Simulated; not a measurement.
# N2Ti2I2, a composed functional: a self-consistent calculation at fixed positions

Program: an electronic-structure code (development build), plane waves with its own PAW datasets. The cell matches entry 1537488 of the Crystallography Open Database, at 1.025 times its volume per atom.

## Input

Lengths are in Å, energies in eV and positions fractional. Keys for the starting density, mixing and convergence are left out.

```yaml
crystal:
  lattice:
    - [3.973672, 0.0, 0.0]
    - [0.0, 3.54414, 0.0]
    - [0.0, 0.0, 9.029239]
  atoms:
    - { symbol: "N", position: [0.0, 0.0, 0.97] }
    - { symbol: "N", position: [0.5, 0.5, 0.03] }
    - { symbol: Ti, position: [0.0, 0.5, 0.08] }
    - { symbol: Ti, position: [0.5, 0.0, 0.92] }
    - { symbol: I, position: [0.0, 0.0, 0.315] }
    - { symbol: I, position: [0.5, 0.5, 0.685] }
kpoints:
  mp_grid: { grid: [3, 3, 1], shift: [0, 0, 0] }
magnetization:
  spin_polarized: false
scf:
  occupations: { method: fermi_dirac }
hamiltonian:
  pseudopotentials: { kind: paw }
  xc:
    exchange: hjs_pbesol
    correlation: pbesol
    exx: { coeff: 0.165, omega: 0.195 }
basis:
  ecutwfc: 420
```

## Result

The hybrid ran on the mesh above. Its free energy and density were then corrected to a 5×5×2 mesh, by adding the change that a PBEsol run showed between the two meshes.

- Free energy: -20622.9562 eV per cell, -3437.1594 eV per atom (its zero depends on the PAW datasets)
- Valence electrons: 68
- k-points at the start of the run: 4
- Spin: not polarised

Electrons near each atom are the smooth valence density's integral over a sphere (radii in Å: N 1.02, Ti 1.40, I 1.40). The spheres may overlap, only waves up to 11 Å⁻¹ are summed, and the values aren't ionic charges.

| Atom | Electrons |
|---|---|
| N 1 | 4.97 |
| N 2 | 4.97 |
| Ti 3 | 11.39 |
| Ti 4 | 11.39 |
| I 5 | 15.16 |
| I 6 | 15.16 |

Long-wave Fourier components of the smooth valence density, as its integral over the cell times exp(-iG·r), in electrons:

| h k l | d, Å | Re | Im |
|---|---|---|---|
| 0 0 1 | 9.029 | 16.3 | 0.00 |
| 0 0 2 | 4.515 | -0.35 | 0.00 |
| 1 0 1 | 3.637 | 0.00 | -27.8 |
| 1 0 -1 | 3.637 | 0.00 | 27.8 |
| 0 1 1 | 3.299 | 0.00 | -11.3 |
| 0 1 -1 | 3.299 | 0.00 | 11.3 |
| 0 0 3 | 3.010 | 25.9 | 0.00 |
| 1 0 2 | 2.983 | 0.00 | 5.06 |
| 1 0 -2 | 2.983 | 0.00 | -5.06 |
| 0 1 2 | 2.788 | 0.00 | 27.6 |
| 0 1 -2 | 2.788 | 0.00 | -27.6 |
| 1 1 0 | 2.645 | 11.3 | 0.00 |
| 1 -1 0 | 2.645 | 11.3 | 0.00 |
| 1 1 1 | 2.538 | -11.9 | 0.00 |

This state isn't known to be the ground state.
